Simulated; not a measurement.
# O6Ga2In2, r2SCAN: a self-consistent calculation at fixed positions

Program: an electronic-structure code (development build), plane waves with its own PAW datasets. The cell matches entry 4031807 of the Crystallography Open Database, at 1.000 times its volume per atom.

## Input

Lengths are in Å, energies in eV and positions fractional. Keys for the starting density, mixing and convergence are left out.

```yaml
crystal:
  lattice:
    - [1.654935, 2.866427, 0.0]
    - [-1.654935, 2.866427, 0.0]
    - [0.0, 0.0, 12.038526]
  atoms:
    - { symbol: O, position: [0.3333, 0.3334, 0.0861] }
    - { symbol: O, position: [0.6666, 0.6667, 0.5861] }
    - { symbol: O, position: [0.3333, 0.3334, 0.4139] }
    - { symbol: O, position: [0.6667, 0.6667, 0.9139] }
    - { symbol: O, position: [0.0, 0.0, 0.25] }
    - { symbol: O, position: [0.0, 0.0, 0.75] }
    - { symbol: Ga, position: [0.3333, 0.3334, 0.25] }
    - { symbol: Ga, position: [0.6666, 0.6667, 0.75] }
    - { symbol: In, position: [0.0, 0.0, 0.0] }
    - { symbol: In, position: [0.0, 0.0, 0.5] }
kpoints:
  mp_grid: { grid: [6, 6, 2], shift: [0.0, 0.0, 0.0] }
magnetization:
  spin_polarized: false
scf:
  occupations: { method: fermi_dirac, width: 0.0132 }
  lower_state_search: "off"
hamiltonian:
  pseudopotentials: { kind: paw }
  xc: r2scan
basis:
  ecutwfc: 500
```

## Result

- Free energy: -22219.7597 eV per cell, -2221.9760 eV per atom (its zero depends on the PAW datasets)
- Energy extrapolated to zero smearing: -22219.7597 eV per cell
- Valence electrons: 88
- k-points at the start of the run: 40
- Spin: not polarised

Electrons near each atom are the smooth valence density's integral over a sphere (radii in Å: O 0.95, Ga 1.40, In 1.40). The spheres may overlap, only waves up to 11 Å⁻¹ are summed, and the values aren't ionic charges.

| Atom | Electrons |
|---|---|
| O 1 | 5.78 |
| O 2 | 5.78 |
| O 3 | 5.78 |
| O 4 | 5.78 |
| O 5 | 5.81 |
| O 6 | 5.81 |
| Ga 7 | 12.93 |
| Ga 8 | 12.93 |
| In 9 | 11.63 |
| In 10 | 11.63 |

Long-wave Fourier components of the smooth valence density, as its integral over the cell times exp(-iG·r), in electrons:

| h k l | d, Å | Re | Im |
|---|---|---|---|
| 0 0 2 | 6.019 | -1.70 | 0.00 |
| 0 0 4 | 3.010 | 31.8 | 0.00 |
| 0 1 0 | 2.866 | 5.80 | 0.01 |
| 1 0 0 | 2.866 | 5.80 | 0.00 |
| 1 1 0 | 2.866 | 5.81 | 0.00 |
| 0 1 1 | 2.788 | -22.8 | 0.01 |
| 0 1 -1 | 2.788 | 22.8 | -0.01 |
| 1 0 1 | 2.788 | -22.8 | 0.00 |
| 1 0 -1 | 2.788 | 22.8 | 0.01 |
| 1 1 1 | 2.788 | 22.8 | 0.00 |
| 1 1 -1 | 2.788 | -22.8 | 0.00 |
| 0 1 2 | 2.588 | 9.43 | 0.00 |
| 0 1 -2 | 2.588 | 9.43 | 0.00 |
| 1 0 2 | 2.588 | 9.43 | 0.00 |

This state isn't known to be the ground state.
